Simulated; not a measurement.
# Ca2Sb2Cu2, a composed functional: a self-consistent calculation at fixed positions

Program: an electronic-structure code (development build), plane waves with its own PAW datasets. The cell is strained, with displaced atoms. It was generated, and needn't be a real material.

## Input

Lengths are in Å, energies in eV and positions fractional. Keys for the starting density, mixing and convergence are left out.

```yaml
crystal:
  lattice:
    - [4.487214, 0.007652, -0.006982]
    - [-2.236981, 3.902267, -0.020579]
    - [-0.012778, -0.050865, 8.149259]
  atoms:
    - { symbol: Ca, position: [0.981857, 0.946525, 0.971579] }
    - { symbol: Ca, position: [0.003943, 0.048125, 0.526403] }
    - { symbol: Sb, position: [0.276809, 0.634172, 0.758945] }
    - { symbol: Sb, position: [0.570319, 0.285919, 0.244796] }
    - { symbol: Cu, position: [0.323242, 0.603683, 0.258207], spin: 1.0 }
    - { symbol: Cu, position: [0.6595, 0.358975, 0.727259], spin: 1.0 }
kpoints:
  mp_grid: { grid: [3, 3, 1], shift: [0, 0, 0] }
magnetization:
  spin_polarized: true
scf:
  occupations: { method: cold, width: 0.0303 }
hamiltonian:
  pseudopotentials: { kind: paw }
  xc:
    exchange: hjs_pbesol
    correlation: pbesol
    exx: { coeff: 0.348, omega: 0.276 }
basis:
  ecutwfc: 420
```

## Result

The hybrid ran on the mesh above. Its free energy and density were then corrected to a 5×5×3 mesh, by adding the change that a PBEsol run showed between the two meshes.

- Free energy: -29701.2688 eV per cell, -4950.2115 eV per atom (its zero depends on the PAW datasets)
- Valence electrons: 88
- k-points at the start of the run: 5
- Spin: collinear
- Total spin moment of the cell: about 0.0 μB

Electrons near each atom are the smooth valence density's integral over a sphere (radii in Å: Ca 1.40, Sb 1.40, Cu 1.40). The spheres may overlap, only waves up to 11 Å⁻¹ are summed, and the values aren't ionic charges. The spin moments are the program's own, from other spheres that don't overlap.

| Atom | Electrons | Spin moment, μB |
|---|---|---|
| Ca 1 | 8.37 | 0.02 |
| Ca 2 | 8.43 | 0.03 |
| Sb 3 | 13.41 | 0.00 |
| Sb 4 | 13.35 | 0.00 |
| Cu 5 | 18.70 | 0.00 |
| Cu 6 | 18.64 | 0.02 |

Long-wave Fourier components of the smooth valence density, as the integral over the cell of the density times exp(-iG·r), in electrons:

| h k l | d, Å | Re | Im |
|---|---|---|---|
| 0 0 1 | 8.149 | -2.33 | 2.83 |
| 0 0 2 | 4.074 | -40.9 | -2.24 |
| 0 1 0 | 3.906 | -19.9 | -4.97 |
| 1 0 0 | 3.897 | -14.0 | -6.34 |
| 1 -1 0 | 3.885 | -4.15 | -1.24 |
| 0 1 -1 | 3.539 | -2.42 | 5.06 |
| 1 0 -1 | 3.528 | 13.9 | -8.95 |
| 1 -1 1 | 3.512 | 12.7 | -5.58 |
| 0 1 1 | 3.505 | 5.50 | 5.44 |
| 1 0 1 | 3.503 | -11.7 | 7.46 |
| 1 -1 -1 | 3.502 | -11.8 | 2.31 |
| 0 1 -2 | 2.837 | 43.3 | 3.09 |
| 1 0 -2 | 2.829 | 26.9 | 4.33 |
| 1 -1 2 | 2.817 | 17.9 | 1.62 |

This state isn't known to be the ground state. The atoms' spin moments are those before the correction to the finer mesh.
